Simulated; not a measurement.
# Zn8F15, r2SCAN: a self-consistent calculation at fixed positions

Program: an electronic-structure code (development build), plane waves with its own PAW datasets. The cell is a crystal's, with a point defect. It was generated, and needn't be a real material.

## Input

Lengths are in Å, energies in eV and positions fractional. Keys for the starting density, mixing and convergence are left out.

```yaml
crystal:
  lattice:
    - [4.67024726, 4.67024726, 0.0]
    - [-4.67024726, 4.67024726, 0.0]
    - [0.0, 0.0, 6.16472639]
  atoms:
    - { symbol: Zn, position: [0.0, 0.0, 0.0], spin: 0.3333 }
    - { symbol: Zn, position: [0.0, 0.0, 0.5], spin: 0.3333 }
    - { symbol: Zn, position: [0.5, 0.5, 0.0] }
    - { symbol: Zn, position: [0.5, 0.5, 0.5] }
    - { symbol: Zn, position: [0.5, 0.0, 0.25] }
    - { symbol: Zn, position: [0.5, 0.0, 0.75] }
    - { symbol: Zn, position: [0.0, 0.5, 0.25] }
    - { symbol: Zn, position: [0.0, 0.5, 0.75], spin: 0.3333 }
    - { symbol: F, position: [0.304, 0.0, 0.0] }
    - { symbol: F, position: [0.304, 0.0, 0.5] }
    - { symbol: F, position: [0.804, 0.5, 0.0] }
    - { symbol: F, position: [0.804, 0.5, 0.5] }
    - { symbol: F, position: [0.696, 0.0, 0.0] }
    - { symbol: F, position: [0.696, 0.0, 0.5] }
    - { symbol: F, position: [0.196, 0.5, 0.0] }
    - { symbol: F, position: [0.196, 0.5, 0.5] }
    - { symbol: F, position: [0.5, 0.696, 0.25] }
    - { symbol: F, position: [0.5, 0.696, 0.75] }
    - { symbol: F, position: [0.0, 0.196, 0.25] }
    - { symbol: F, position: [0.0, 0.196, 0.75] }
    - { symbol: F, position: [0.5, 0.304, 0.25] }
    - { symbol: F, position: [0.5, 0.304, 0.75] }
    - { symbol: F, position: [0.0, 0.804, 0.25] }
kpoints:
  mp_grid: { grid: [3, 3, 3], shift: [0.5, 0.5, 0.5] }
magnetization:
  spin_polarized: true
scf:
  occupations: { method: gaussian, width: 0.0278 }
hamiltonian:
  pseudopotentials: { kind: paw }
  xc: r2scan
basis:
  ecutwfc: 500
```

## Result

- Free energy: -38764.4233 eV per cell, -1685.4097 eV per atom (its zero depends on the PAW datasets)
- Energy extrapolated to zero smearing: -38764.4222 eV per cell
- Valence electrons: 201
- k-points at the start of the run: 8
- Spin: collinear

Electrons near each atom are the smooth valence density's integral over a sphere (radii in Å: Zn 1.40, F 0.96). The spheres may overlap, only waves up to 11 Å⁻¹ are summed, and the values aren't ionic charges. The spin moments are the program's own, from other spheres that don't overlap.

| Atom | Electrons | Spin moment, μB |
|---|---|---|
| Zn 1 | 11.49 | 0.03 |
| Zn 2 | 11.49 | 0.03 |
| Zn 3 | 11.65 | 0.00 |
| Zn 4 | 11.65 | 0.00 |
| Zn 5 | 11.65 | 0.00 |
| Zn 6 | 11.65 | 0.00 |
| Zn 7 | 11.65 | 0.00 |
| Zn 8 | 11.47 | 0.02 |
| F 9 | 6.77 | 0.01 |
| F 10 | 6.77 | 0.01 |
| F 11 | 6.77 | 0.01 |
| F 12 | 6.77 | 0.01 |
| F 13 | 6.77 | 0.01 |
| F 14 | 6.77 | 0.01 |
| F 15 | 6.77 | 0.01 |
| F 16 | 6.77 | 0.01 |
| F 17 | 6.77 | 0.00 |
| F 18 | 6.77 | 0.00 |
| F 19 | 6.78 | 0.00 |
| F 20 | 6.76 | 0.03 |
| F 21 | 6.77 | 0.00 |
| F 22 | 6.77 | 0.00 |
| F 23 | 6.77 | 0.02 |

Long-wave Fourier components of the smooth valence density, as its integral over the cell times exp(-iG·r), in electrons:

| h k l | d, Å | Re | Im |
|---|---|---|---|
| 0 1 0 | 6.605 | -2.21 | -6.27 |
| 1 0 0 | 6.605 | -6.68 | 0.00 |
| 0 0 1 | 6.165 | 0.00 | -6.61 |
| 1 1 0 | 4.670 | -2.09 | -5.95 |
| 1 -1 0 | 4.670 | -2.09 | 5.95 |
| 0 1 1 | 4.507 | 5.92 | -2.07 |
| 0 1 -1 | 4.507 | -5.92 | 2.07 |
| 1 0 1 | 4.507 | 0.00 | -6.28 |
| 1 0 -1 | 4.507 | 0.00 | 6.28 |
| 1 1 1 | 3.723 | 5.61 | -1.96 |
| 1 1 -1 | 3.723 | -5.61 | 1.96 |
| 1 -1 1 | 3.723 | -5.61 | -1.96 |
| 1 -1 -1 | 3.723 | 5.61 | 1.96 |
| 0 2 0 | 3.302 | 84.5 | -3.57 |

This state isn't known to be the ground state.
